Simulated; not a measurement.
# Ca2Sb2Cu2, r2SCAN: a self-consistent calculation at fixed positions

Program: an electronic-structure code (development build), plane waves with its own PAW datasets. The cell is strained, with displaced atoms. It was generated, and needn't be a real material.

## Input

Lengths are in Å, energies in eV and positions fractional. Keys for the starting density, mixing and convergence are left out.

```yaml
crystal:
  lattice:
    - [4.407637, -0.026263, 0.011283]
    - [-2.226563, 3.824947, -0.000835]
    - [0.02065, 0.010157, 7.935746]
  atoms:
    - { symbol: Ca, position: [0.956585, 0.933816, 0.990973] }
    - { symbol: Ca, position: [0.930097, 0.938563, 0.515039] }
    - { symbol: Sb, position: [0.31297, 0.668615, 0.751029] }
    - { symbol: Sb, position: [0.698242, 0.339376, 0.246156] }
    - { symbol: Cu, position: [0.333336, 0.664529, 0.25825] }
    - { symbol: Cu, position: [0.667855, 0.282603, 0.74912] }
kpoints:
  mp_grid: { grid: [5, 5, 3], shift: [0.5, 0.5, 0.5] }
magnetization:
  spin_polarized: false
scf:
  occupations: { method: fermi_dirac }
  lower_state_search: "off"
hamiltonian:
  pseudopotentials: { kind: paw }
  xc: r2scan
basis:
  ecutwfc: 500
```

## Result

- Free energy: -29908.1044 eV per cell, -4984.6841 eV per atom (its zero depends on the PAW datasets)
- Energy extrapolated to zero smearing: -29908.0991 eV per cell
- Valence electrons: 88
- k-points at the start of the run: 38
- Spin: not polarised

Electrons near each atom are the smooth valence density's integral over a sphere (radii in Å: Ca 1.40, Sb 1.40, Cu 1.40). The spheres may overlap, only waves up to 11 Å⁻¹ are summed, and the values aren't ionic charges.

| Atom | Electrons |
|---|---|
| Ca 1 | 8.46 |
| Ca 2 | 8.45 |
| Sb 3 | 13.45 |
| Sb 4 | 13.38 |
| Cu 5 | 18.66 |
| Cu 6 | 18.75 |

Long-wave Fourier components of the smooth valence density, as the integral over the cell of the density times exp(-iG·r), in electrons:

| h k l | d, Å | Re | Im |
|---|---|---|---|
| 0 0 1 | 7.936 | -0.60 | 1.34 |
| 0 0 2 | 3.968 | -40.5 | 0.60 |
| 1 -1 0 | 3.835 | -20.0 | 2.96 |
| 0 1 0 | 3.812 | -10.1 | 3.60 |
| 1 0 0 | 3.796 | -11.0 | 4.97 |
| 1 -1 1 | 3.458 | 8.33 | -5.00 |
| 1 -1 -1 | 3.449 | -7.90 | 0.99 |
| 0 1 1 | 3.439 | 11.1 | 5.48 |
| 0 1 -1 | 3.432 | -10.7 | -6.62 |
| 1 0 1 | 3.432 | -7.82 | 0.12 |
| 1 0 -1 | 3.417 | 9.28 | -0.47 |
| 1 -1 2 | 2.762 | 36.2 | -4.32 |
| 1 -1 -2 | 2.753 | 39.4 | -2.71 |
| 0 1 2 | 2.752 | 26.1 | 4.58 |

This state isn't known to be the ground state.
